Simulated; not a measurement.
# F12Sb2Mn, r2SCAN: a self-consistent calculation at fixed positions

Program: an electronic-structure code (development build), plane waves with its own PAW datasets. The cell is strained, with displaced atoms. It was generated, and needn't be a real material.

## Input

Lengths are in Å, energies in eV and positions fractional. Keys for the starting density, mixing and convergence are left out.

```yaml
crystal:
  lattice:
    - [5.303686, -0.079542, -0.043784]
    - [2.547743, 4.934332, -0.006002]
    - [0.018839, 2.747788, 8.204753]
  atoms:
    - { symbol: F, position: [0.950404, 0.194866, 0.572101] }
    - { symbol: F, position: [0.00032, 0.796277, 0.435685] }
    - { symbol: F, position: [0.958565, 0.219617, 0.869032] }
    - { symbol: F, position: [0.044543, 0.784661, 0.131249] }
    - { symbol: Sb, position: [0.218507, 0.02713, 0.758189] }
    - { symbol: Sb, position: [0.794046, 0.993489, 0.267701] }
    - { symbol: F, position: [0.493174, 0.780633, 0.934244] }
    - { symbol: F, position: [0.459772, 0.221636, 0.084557] }
    - { symbol: Mn, position: [0.485096, 0.497311, 0.514114] }
    - { symbol: F, position: [0.479666, 0.739972, 0.659924] }
    - { symbol: F, position: [0.533517, 0.214656, 0.329912] }
    - { symbol: F, position: [0.045253, 0.820107, 0.782349] }
    - { symbol: F, position: [0.953459, 0.2222, 0.216081] }
    - { symbol: F, position: [0.397363, 0.17355, 0.703831] }
    - { symbol: F, position: [0.548552, 0.773217, 0.323353] }
kpoints:
  mp_grid: { grid: [4, 4, 3], shift: [0.5, 0.5, 0.5] }
magnetization:
  spin_polarized: false
scf:
  occupations: { method: fermi_dirac }
  lower_state_search: "off"
hamiltonian:
  pseudopotentials: { kind: paw }
  xc: r2scan
basis:
  ecutwfc: 500
```

## Result

- Free energy: -26606.6104 eV per cell, -1773.7740 eV per atom (its zero depends on the PAW datasets)
- Energy extrapolated to zero smearing: -26606.4811 eV per cell
- Valence electrons: 129
- k-points at the start of the run: 24
- Spin: not polarised

Electrons near each atom are the smooth valence density's integral over a sphere (radii in Å: F 0.96, Sb 1.40, Mn 1.40). The spheres may overlap, only waves up to 11 Å⁻¹ are summed, and the values aren't ionic charges.

| Atom | Electrons |
|---|---|
| F 1 | 6.84 |
| F 2 | 7.06 |
| F 3 | 6.81 |
| F 4 | 6.69 |
| Sb 5 | 16.72 |
| Sb 6 | 16.20 |
| F 7 | 6.81 |
| F 8 | 6.70 |
| Mn 9 | 13.83 |
| F 10 | 6.77 |
| F 11 | 7.03 |
| F 12 | 6.89 |
| F 13 | 6.83 |
| F 14 | 7.19 |
| F 15 | 6.71 |

Long-wave Fourier components of the smooth valence density, as the integral over the cell of the density times exp(-iG·r), in electrons:

| h k l | d, Å | Re | Im |
|---|---|---|---|
| 0 0 1 | 8.196 | -14.2 | 1.00 |
| 0 1 1 | 4.802 | 10.1 | -0.86 |
| 0 1 0 | 4.710 | 27.6 | -1.18 |
| 1 0 0 | 4.689 | -6.30 | -2.69 |
| 1 1 0 | 4.553 | 22.7 | -2.54 |
| 1 0 -1 | 4.380 | -16.9 | -3.60 |
| 1 1 1 | 4.273 | 19.2 | -2.89 |
| 0 0 2 | 4.098 | -20.9 | 1.07 |
| 1 0 1 | 3.818 | 36.1 | -4.09 |
| 0 1 2 | 3.742 | -42.1 | 10.3 |
| 1 1 -1 | 3.741 | -42.4 | -2.98 |
| 0 1 -1 | 3.614 | 10.9 | -2.36 |
| 1 0 -2 | 3.361 | -5.13 | -0.56 |
| 1 1 2 | 3.314 | 11.1 | 0.85 |

This state isn't known to be the ground state. Spin polarisation was switched off, and a magnetic state may lie much lower.
